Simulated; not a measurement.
# Bi2Ag2Eu2, LDA: a self-consistent calculation at fixed positions

Program: an electronic-structure code (development build), plane waves with its own PAW datasets. The cell is strained, with displaced atoms. It was generated, and needn't be a real material.

## Input

Lengths are in Å, energies in eV and positions fractional. Keys for the starting density, mixing and convergence are left out.

```yaml
crystal:
  lattice:
    - [4.799613, 0.018937, -0.083157]
    - [-2.383407, 4.243249, 0.17311]
    - [-0.138777, 0.253465, 8.293994]
  atoms:
    - { symbol: Bi, position: [0.335714, 0.681325, 0.237408] }
    - { symbol: Bi, position: [0.692438, 0.393612, 0.740176] }
    - { symbol: Ag, position: [0.34153, 0.679523, 0.757691] }
    - { symbol: Ag, position: [0.651066, 0.286911, 0.223887] }
    - { symbol: Eu, position: [0.041349, 0.023999, 0.969003] }
    - { symbol: Eu, position: [0.042221, 0.005697, 0.508317] }
kpoints:
  mp_grid: { grid: [4, 4, 2], shift: [0.5, 0.5, 0.5] }
magnetization:
  spin_polarized: false
scf:
  occupations: { method: gaussian, width: 0.1205 }
  lower_state_search: "off"
hamiltonian:
  pseudopotentials: { kind: paw }
  xc: lda
basis:
  ecutwfc: 420
```

## Result

- Free energy: -56208.4439 eV per cell, -9368.0740 eV per atom (its zero depends on the PAW datasets)
- Energy extrapolated to zero smearing: -56208.0360 eV per cell
- Valence electrons: 102
- k-points at the start of the run: 16
- Spin: not polarised

Electrons near each atom are the smooth valence density's integral over a sphere (radii in Å: Bi 1.40, Ag 1.40, Eu 1.40). The spheres may overlap, only waves up to 11 Å⁻¹ are summed, and the values aren't ionic charges.

| Atom | Electrons |
|---|---|
| Bi 1 | 12.99 |
| Bi 2 | 13.05 |
| Ag 3 | 18.17 |
| Ag 4 | 18.13 |
| Eu 5 | 14.72 |
| Eu 6 | 14.71 |

Long-wave Fourier components of the smooth valence density, as its integral over the cell times exp(-iG·r), in electrons:

| h k l | d, Å | Re | Im |
|---|---|---|---|
| 0 0 1 | 8.278 | 3.77 | 4.03 |
| 0 1 0 | 4.247 | 1.53 | -0.27 |
| 1 0 0 | 4.194 | -2.75 | -5.95 |
| 1 -1 0 | 4.160 | -3.17 | -4.02 |
| 0 0 2 | 4.139 | -26.8 | -3.01 |
| 0 1 1 | 3.877 | -12.8 | -5.66 |
| 1 -1 -1 | 3.810 | 3.12 | -5.81 |
| 1 0 1 | 3.742 | 4.88 | 4.95 |
| 1 0 -1 | 3.741 | -9.11 | -4.53 |
| 0 1 -1 | 3.687 | 10.7 | 1.76 |
| 1 -1 1 | 3.631 | -7.54 | 8.37 |
| 0 1 2 | 3.060 | 32.4 | 0.70 |
| 1 -1 -2 | 3.027 | 43.6 | -9.54 |
| 1 0 2 | 2.946 | 42.6 | 0.63 |

This state isn't known to be the ground state.
